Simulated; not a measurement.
# Ba2CaZrF6, PBE: a self-consistent calculation at fixed positions

Program: an electronic-structure code (development build), plane waves with its own PAW datasets. The cell is a known structure type with other elements put in, then strained and with its atoms displaced. It was generated, and needn't be a real material.

## Input

Lengths are in Å, energies in eV and positions fractional. Keys for the starting density, mixing and convergence are left out.

```yaml
crystal:
  lattice:
    - [0.091449, 6.153262, -0.02854]
    - [6.152651, 0.091449, 0.039306]
    - [3.094241, 3.142548, -4.429792]
  atoms:
    - { symbol: Ba, position: [0.748884, 0.255018, 0.502504] }
    - { symbol: Ba, position: [0.249892, 0.738989, 0.516533] }
    - { symbol: Ca, position: [0.977577, 0.991423, 0.017346] }
    - { symbol: Zr, position: [0.507274, 0.510057, 0.992264] }
    - { symbol: F, position: [0.27182, 0.274563, 0.454387] }
    - { symbol: F, position: [0.728591, 0.72823, 0.538713] }
    - { symbol: F, position: [0.288075, 0.266802, 0.995662] }
    - { symbol: F, position: [0.250731, 0.721524, 0.99795] }
    - { symbol: F, position: [0.705383, 0.738865, 0.008616] }
    - { symbol: F, position: [0.75324, 0.296118, 0.976692] }
kpoints:
  mp_grid: { grid: [4, 4, 4], shift: [0.5, 0.5, 0.5] }
magnetization:
  spin_polarized: false
scf:
  occupations: { method: fermi_dirac }
  lower_state_search: "off"
hamiltonian:
  pseudopotentials: { kind: paw }
  xc: pbe
basis:
  ecutwfc: 420
```

## Result

- Free energy: -22758.7153 eV per cell, -2275.8715 eV per atom (its zero depends on the PAW datasets)
- Energy extrapolated to zero smearing: -22758.5201 eV per cell
- Valence electrons: 84
- k-points at the start of the run: 32
- Spin: not polarised

Electrons near each atom are the smooth valence density's integral over a sphere (radii in Å: Ba 1.40, Ca 1.40, Zr 1.40, F 0.96). The spheres may overlap, only waves up to 11 Å⁻¹ are summed, and the values aren't ionic charges.

| Atom | Electrons |
|---|---|
| Ba 1 | 7.44 |
| Ba 2 | 7.44 |
| Ca 3 | 8.61 |
| Zr 4 | 10.96 |
| F 5 | 6.73 |
| F 6 | 6.75 |
| F 7 | 6.74 |
| F 8 | 6.75 |
| F 9 | 6.77 |
| F 10 | 6.77 |

Long-wave Fourier components of the smooth valence density, as its integral over the cell times exp(-iG·r), in electrons:

| h k l | d, Å | Re | Im |
|---|---|---|---|
| 0 1 0 | 5.085 | -7.84 | 1.18 |
| 1 0 1 | 5.077 | -5.80 | 0.09 |
| 1 0 0 | 5.032 | -6.27 | 1.45 |
| 0 1 1 | 5.024 | -5.43 | -0.36 |
| 0 0 1 | 4.435 | 16.8 | 0.85 |
| 1 1 1 | 4.415 | 16.8 | 0.99 |
| 1 -1 0 | 4.286 | 16.7 | 0.99 |
| 1 1 0 | 3.133 | 8.93 | -0.01 |
| 1 1 2 | 3.125 | 8.89 | -0.02 |
| 1 -1 1 | 3.106 | 8.94 | -1.60 |
| 2 0 1 | 3.075 | 9.08 | -0.29 |
| 0 2 1 | 3.075 | 8.90 | 0.26 |
| 1 -1 -1 | 3.058 | 7.92 | 2.36 |
| 0 1 -1 | 2.678 | 0.14 | 1.75 |

This state isn't known to be the ground state.
